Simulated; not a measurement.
# Gd2Zn4, PBE +U: a self-consistent calculation at fixed positions

Program: an electronic-structure code (development build), plane waves with its own PAW datasets. The cell is a known structure type with other elements put in, at an estimated volume. It was generated, and needn't be a real material.

## Input

Lengths are in Å, energies in eV and positions fractional. Keys for the starting density, mixing and convergence are left out.

```yaml
crystal:
  lattice:
    - [3.03780343, 6.07560686, 3.03780343]
    - [3.03780343, 0.0, 3.03780343]
    - [-3.03780343, 0.0, 3.03780343]
  atoms:
    - { symbol: Gd, position: [0.0, 0.0, 0.0], spin: 7.0 }
    - { symbol: Gd, position: [0.5, 0.0, 0.5], spin: -7.0 }
    - { symbol: Zn, position: [0.25, 0.25, 0.0] }
    - { symbol: Zn, position: [0.75, 0.25, 0.5] }
    - { symbol: Zn, position: [0.25, 0.75, 0.5] }
    - { symbol: Zn, position: [0.75, 0.75, 0.0] }
kpoints:
  mp_grid: { grid: [3, 5, 4], shift: [0.5, 0.0, 0.0] }
magnetization:
  spin_polarized: true
scf:
  occupations: { method: fermi_dirac, width: 0.0134 }
hamiltonian:
  pseudopotentials: { kind: paw }
  xc: pbe
  hubbard: { projectors: atomic, sites: [{ species: Gd, l: f, u_eff: 6.71 }] }
basis:
  ecutwfc: 420
```

## Result

- Free energy: -31936.6261 eV per cell, -5322.7710 eV per atom (its zero depends on the PAW datasets)
- Energy extrapolated to zero smearing: -31936.6238 eV per cell
- Valence electrons: 84
- k-points at the start of the run: 24
- Spin: collinear
- Total spin moment of the cell: about 0.0 μB

Electrons near each atom are the smooth valence density's integral over a sphere (radii in Å: Gd 1.40, Zn 1.40). The spheres may overlap, only waves up to 11 Å⁻¹ are summed, and the values aren't ionic charges. The spin moments are the program's own, from other spheres that don't overlap.

| Atom | Electrons | Spin moment, μB |
|---|---|---|
| Gd 1 | 16.25 | 7.08 |
| Gd 2 | 16.25 | -7.08 |
| Zn 3 | 11.51 | 0.00 |
| Zn 4 | 11.51 | 0.00 |
| Zn 5 | 11.51 | 0.00 |
| Zn 6 | 11.51 | 0.00 |

Long-wave Fourier components of the smooth valence density, as its integral over the cell times exp(-iG·r), in electrons:

| h k l | d, Å | Re | Im |
|---|---|---|---|
| 0 1 0 | 3.508 | 23.4 | 0.00 |
| 1 0 1 | 3.508 | 23.4 | 0.00 |
| 1 0 -1 | 3.508 | 23.4 | 0.00 |
| 2 1 0 | 3.508 | 23.4 | 0.00 |
| 1 1 1 | 3.038 | -12.8 | 0.00 |
| 1 1 -1 | 3.038 | -12.8 | 0.00 |
| 2 0 0 | 3.038 | -12.9 | 0.00 |
| 0 0 2 | 2.148 | 41.2 | 0.00 |
| 1 -1 1 | 2.148 | 41.2 | 0.00 |
| 1 -1 -1 | 2.148 | 41.2 | 0.00 |
| 2 2 0 | 2.148 | 41.3 | 0.00 |
| 3 1 1 | 2.148 | 41.2 | 0.00 |
| 3 1 -1 | 2.148 | 41.2 | 0.00 |
| 0 1 2 | 1.832 | 11.0 | 0.00 |

This state isn't known to be the ground state.
